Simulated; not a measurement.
# S8Pd4, r2SCAN: a self-consistent calculation at fixed positions

Program: an electronic-structure code (development build), plane waves with its own PAW datasets. The cell matches entry 2310589 of the Crystallography Open Database, at 1.045 times its volume per atom.

## Input

Lengths are in Å, energies in eV and positions fractional. Keys for the starting density, mixing and convergence are left out.

```yaml
crystal:
  lattice:
    - [5.54131845, 0.0, 0.0]
    - [0.0, 5.62352482, 0.0]
    - [0.0, 0.0, 7.64316287]
  atoms:
    - { symbol: S, position: [0.107, 0.112, 0.425] }
    - { symbol: S, position: [0.393, 0.888, 0.925] }
    - { symbol: S, position: [0.607, 0.388, 0.575] }
    - { symbol: S, position: [0.893, 0.612, 0.075] }
    - { symbol: S, position: [0.893, 0.888, 0.575] }
    - { symbol: S, position: [0.607, 0.112, 0.075] }
    - { symbol: S, position: [0.393, 0.612, 0.425] }
    - { symbol: S, position: [0.107, 0.388, 0.925] }
    - { symbol: Pd, position: [0.0, 0.0, 0.0] }
    - { symbol: Pd, position: [0.5, 0.0, 0.5] }
    - { symbol: Pd, position: [0.5, 0.5, 0.0] }
    - { symbol: Pd, position: [0.0, 0.5, 0.5] }
kpoints:
  mp_grid: { grid: [3, 3, 3], shift: [0.0, 0.5, 0.5] }
magnetization:
  spin_polarized: false
scf:
  occupations: { method: fermi_dirac }
  lower_state_search: "off"
hamiltonian:
  pseudopotentials: { kind: paw }
  xc: r2scan
basis:
  ecutwfc: 500
```

## Result

- Free energy: -35193.6046 eV per cell, -2932.8004 eV per atom (its zero depends on the PAW datasets)
- Energy extrapolated to zero smearing: -35193.5870 eV per cell
- Valence electrons: 120
- k-points at the start of the run: 8
- Spin: not polarised

Electrons near each atom are the smooth valence density's integral over a sphere (radii in Å: S 1.32, Pd 1.40). The spheres may overlap, only waves up to 11 Å⁻¹ are summed, and the values aren't ionic charges.

| Atom | Electrons |
|---|---|
| S 1 | 5.52 |
| S 2 | 5.52 |
| S 3 | 5.52 |
| S 4 | 5.52 |
| S 5 | 5.52 |
| S 6 | 5.52 |
| S 7 | 5.52 |
| S 8 | 5.52 |
| Pd 9 | 17.51 |
| Pd 10 | 17.51 |
| Pd 11 | 17.51 |
| Pd 12 | 17.51 |

Long-wave Fourier components of the smooth valence density, as its integral over the cell times exp(-iG·r), in electrons:

| h k l | d, Å | Re | Im |
|---|---|---|---|
| 0 0 2 | 3.822 | 70.4 | 0.00 |
| 1 1 1 | 3.507 | 38.3 | 0.00 |
| 1 1 -1 | 3.507 | 38.3 | 0.00 |
| 1 -1 1 | 3.507 | 38.3 | 0.00 |
| 1 -1 -1 | 3.507 | 38.3 | 0.00 |
| 1 0 2 | 3.146 | 10.7 | 0.00 |
| 1 0 -2 | 3.146 | -10.7 | 0.00 |
| 0 2 0 | 2.812 | 47.3 | 0.00 |
| 2 0 0 | 2.771 | 47.7 | 0.00 |
| 1 1 2 | 2.746 | 7.06 | 0.00 |
| 1 1 -2 | 2.746 | -7.06 | 0.00 |
| 1 -1 2 | 2.746 | -7.06 | 0.00 |
| 1 -1 -2 | 2.746 | 7.06 | 0.00 |
| 0 2 1 | 2.639 | -7.26 | 0.00 |

This state isn't known to be the ground state.
